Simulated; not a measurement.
# F6KRb2Bi, a composed functional: a self-consistent calculation at fixed positions

Program: an electronic-structure code (development build), plane waves with its own PAW datasets. The cell is a known structure type with other elements put in, at an estimated volume, with no exact symmetry. It was generated, and needn't be a real material.

## Input

Lengths are in Å, energies in eV and positions fractional. Keys for the starting density, mixing and convergence are left out.

```yaml
crystal:
  lattice:
    - [-0.06947173, 4.84794098, 4.77424328]
    - [4.59940011, -0.01048367, 4.71525522]
    - [4.47253059, 4.66208239, 0.11638686]
  atoms:
    - { symbol: F, position: [0.714113, 0.241978, 0.217379] }
    - { symbol: F, position: [0.231606, 0.759628, 0.199907] }
    - { symbol: F, position: [0.215616, 0.799699, 0.763066] }
    - { symbol: F, position: [0.722444, 0.256754, 0.786824] }
    - { symbol: F, position: [0.228868, 0.189535, 0.807184] }
    - { symbol: F, position: [0.800692, 0.772466, 0.210352] }
    - { symbol: K, position: [0.459431, 0.499944, 0.518585] }
    - { symbol: Rb, position: [0.232516, 0.328833, 0.19861] }
    - { symbol: Rb, position: [0.732137, 0.792508, 0.767738] }
    - { symbol: Bi, position: [0.017833, 0.965167, 0.030286] }
kpoints:
  mp_grid: { grid: [3, 4, 4], shift: [0.0, 0.0, 0.0] }
magnetization:
  spin_polarized: false
scf:
  occupations: { method: tetrahedron }
  lower_state_search: "off"
hamiltonian:
  pseudopotentials: { kind: paw }
  xc: { exchange: { rpw86: 0.2, pbe: 0.8 }, correlation: lda }
basis:
  ecutwfc: 420
```

## Result

- Free energy: -25628.1912 eV per cell, -2562.8191 eV per atom (its zero depends on the PAW datasets)
- Valence electrons: 84
- k-points at the start of the run: 26
- Spin: not polarised

Electrons near each atom are the smooth valence density's integral over a sphere (radii in Å: F 0.96, K 1.40, Rb 1.40, Bi 1.40). The spheres may overlap, only waves up to 11 Å⁻¹ are summed, and the values aren't ionic charges.

| Atom | Electrons |
|---|---|
| F 1 | 6.72 |
| F 2 | 6.87 |
| F 3 | 6.79 |
| F 4 | 6.68 |
| F 5 | 6.78 |
| F 6 | 6.81 |
| K 7 | 7.90 |
| Rb 8 | 7.45 |
| Rb 9 | 7.43 |
| Bi 10 | 13.59 |

Long-wave Fourier components of the smooth valence density, as its integral over the cell times exp(-iG·r), in electrons:

| h k l | d, Å | Re | Im |
|---|---|---|---|
| 1 0 0 | 5.510 | 7.09 | -3.23 |
| 0 1 0 | 5.424 | 8.64 | 2.85 |
| 1 1 1 | 5.403 | 12.9 | -0.65 |
| 0 0 1 | 5.229 | 16.5 | -0.89 |
| 1 0 1 | 4.755 | 18.1 | -5.56 |
| 1 1 0 | 4.684 | 19.8 | 8.22 |
| 0 1 1 | 4.567 | 18.9 | 4.33 |
| 2 1 1 | 3.401 | 12.0 | 2.20 |
| 1 -1 0 | 3.366 | 11.1 | -5.64 |
| 1 2 1 | 3.292 | 12.6 | -3.24 |
| 0 1 -1 | 3.276 | 11.7 | -3.05 |
| 1 0 -1 | 3.248 | 12.2 | 2.43 |
| 1 1 2 | 3.226 | 13.6 | -7.59 |
| 2 0 1 | 2.914 | -1.29 | -7.50 |

This state isn't known to be the ground state.
